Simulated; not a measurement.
# Ag2Sc2O4, a composed functional: a self-consistent calculation at fixed positions

Program: an electronic-structure code (development build), plane waves with its own PAW datasets. The cell is disordered. It was generated, and needn't be a real material.

## Input

Lengths are in Å, energies in eV and positions fractional. Keys for the starting density, mixing and convergence are left out.

```yaml
crystal:
  lattice:
    - [4.717164, -0.302537, -0.012222]
    - [-0.248082, 4.893568, -0.364242]
    - [0.517776, 0.12668, 4.941963]
  atoms:
    - { symbol: Ag, position: [0.376647, 0.554909, 0.377324] }
    - { symbol: Ag, position: [0.856028, 0.309531, 0.207886] }
    - { symbol: Sc, position: [0.855467, 0.628529, 0.71356] }
    - { symbol: Sc, position: [0.485852, 0.08179, 0.659657] }
    - { symbol: O, position: [0.409746, 0.709389, 0.958045] }
    - { symbol: O, position: [0.210609, 0.405284, 0.891213] }
    - { symbol: O, position: [0.51236, 0.961879, 0.189862] }
    - { symbol: O, position: [0.987163, 0.111847, 0.795078] }
kpoints:
  mp_grid: { grid: [4, 4, 4], shift: [0.5, 0.5, 0.5] }
magnetization:
  spin_polarized: false
scf:
  occupations: { method: fermi_dirac }
  lower_state_search: "off"
hamiltonian:
  pseudopotentials: { kind: paw }
  xc:
    exchange: { pbe: { weight: 1.0, kappa: 0.842, mu: 0.1289 } }
    correlation: pbe
basis:
  ecutwfc: 420
```

## Result

- Free energy: -21489.8416 eV per cell, -2686.2302 eV per atom (its zero depends on the PAW datasets)
- Energy extrapolated to zero smearing: -21489.7806 eV per cell
- Valence electrons: 84
- k-points at the start of the run: 32
- Spin: not polarised

Electrons near each atom are the smooth valence density's integral over a sphere (radii in Å: Ag 1.40, Sc 1.40, O 0.95). The spheres may overlap, only waves up to 11 Å⁻¹ are summed, and the values aren't ionic charges.

| Atom | Electrons |
|---|---|
| Ag 1 | 18.19 |
| Ag 2 | 18.19 |
| Sc 3 | 9.42 |
| Sc 4 | 9.46 |
| O 5 | 5.52 |
| O 6 | 5.52 |
| O 7 | 5.49 |
| O 8 | 5.52 |

Long-wave Fourier components of the smooth valence density, as the integral over the cell of the density times exp(-iG·r), in electrons:

| h k l | d, Å | Re | Im |
|---|---|---|---|
| 0 0 1 | 4.941 | -1.24 | -6.39 |
| 0 1 0 | 4.877 | -15.9 | -7.62 |
| 1 0 0 | 4.675 | -7.89 | 0.07 |
| 1 -1 0 | 3.576 | -13.1 | 19.5 |
| 1 0 1 | 3.568 | 11.4 | 8.83 |
| 0 1 -1 | 3.548 | 11.5 | -15.0 |
| 0 1 1 | 3.399 | -2.14 | 6.71 |
| 1 0 -1 | 3.247 | 5.91 | -2.48 |
| 1 1 0 | 3.204 | 5.27 | -7.33 |
| 1 -1 1 | 3.051 | 9.75 | 16.6 |
| 1 -1 -1 | 2.764 | -18.7 | -6.87 |
| 1 1 1 | 2.735 | -9.17 | -25.9 |
| 1 1 -1 | 2.645 | 4.84 | 8.25 |
| 0 0 2 | 2.471 | -17.8 | 3.22 |

This state isn't known to be the ground state.
